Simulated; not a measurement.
# Ca6MoSb2, PBE: a self-consistent calculation at fixed positions

Program: an electronic-structure code (development build), plane waves with its own PAW datasets. The cell is a known structure type with other elements put in, then strained and with its atoms displaced. It was generated, and needn't be a real material.

## Input

Lengths are in Å, energies in eV and positions fractional. Keys for the starting density, mixing and convergence are left out.

```yaml
crystal:
  lattice:
    - [4.092925, 6.811934, 0.052943]
    - [-4.185943, 6.865638, 0.036562]
    - [0.0088, 0.027762, 4.359621]
  atoms:
    - { symbol: Ca, position: [0.262006, 0.738179, 0.997274] }
    - { symbol: Ca, position: [0.733967, 0.040541, 0.967744] }
    - { symbol: Ca, position: [0.956364, 0.249262, 0.047228] }
    - { symbol: Mo, position: [0.013096, 0.013908, 0.564744] }
    - { symbol: Ca, position: [0.566747, 0.44409, 0.533309] }
    - { symbol: Ca, position: [0.361586, 0.982096, 0.486452] }
    - { symbol: Ca, position: [0.97365, 0.593477, 0.497437] }
    - { symbol: Sb, position: [0.309073, 0.331759, 0.077317] }
    - { symbol: Sb, position: [0.683657, 0.665593, 0.998276] }
kpoints:
  mp_grid: { grid: [3, 3, 4], shift: [0.5, 0.5, 0.0] }
magnetization:
  spin_polarized: false
scf:
  occupations: { method: methfessel_paxton, width: 0.0564 }
  lower_state_search: "off"
hamiltonian:
  pseudopotentials: { kind: paw }
  xc: pbe
basis:
  ecutwfc: 420
```

## Result

- Free energy: -28826.4850 eV per cell, -3202.9428 eV per atom (its zero depends on the PAW datasets)
- Energy extrapolated to zero smearing: -28826.4844 eV per cell
- Valence electrons: 104
- k-points at the start of the run: 19
- Spin: not polarised

Electrons near each atom are the smooth valence density's integral over a sphere (radii in Å: Ca 1.40, Mo 1.40, Sb 1.40). The spheres may overlap, only waves up to 11 Å⁻¹ are summed, and the values aren't ionic charges.

| Atom | Electrons |
|---|---|
| Ca 1 | 8.61 |
| Ca 2 | 8.60 |
| Ca 3 | 8.73 |
| Mo 4 | 12.71 |
| Ca 5 | 8.47 |
| Ca 6 | 8.59 |
| Ca 7 | 8.47 |
| Sb 8 | 13.23 |
| Sb 9 | 13.32 |

Long-wave Fourier components of the smooth valence density, as its integral over the cell times exp(-iG·r), in electrons:

| h k l | d, Å | Re | Im |
|---|---|---|---|
| 0 1 0 | 7.124 | 0.18 | -0.66 |
| 1 0 0 | 7.040 | 4.14 | -0.65 |
| 1 1 0 | 6.838 | 4.31 | -6.65 |
| 0 0 1 | 4.359 | 11.8 | -0.87 |
| 1 -1 0 | 4.139 | 16.0 | 0.29 |
| 1 2 0 | 4.016 | 21.0 | -4.25 |
| 2 1 0 | 3.971 | 12.5 | -2.16 |
| 0 1 1 | 3.724 | -12.9 | 3.83 |
| 1 0 1 | 3.723 | -13.8 | 7.07 |
| 0 1 -1 | 3.713 | -2.58 | -7.35 |
| 1 1 1 | 3.698 | -6.99 | 11.9 |
| 1 0 -1 | 3.690 | -1.66 | 2.01 |
| 1 1 -1 | 3.655 | -8.98 | -4.61 |
| 0 2 0 | 3.562 | 5.13 | -6.25 |

This state isn't known to be the ground state.
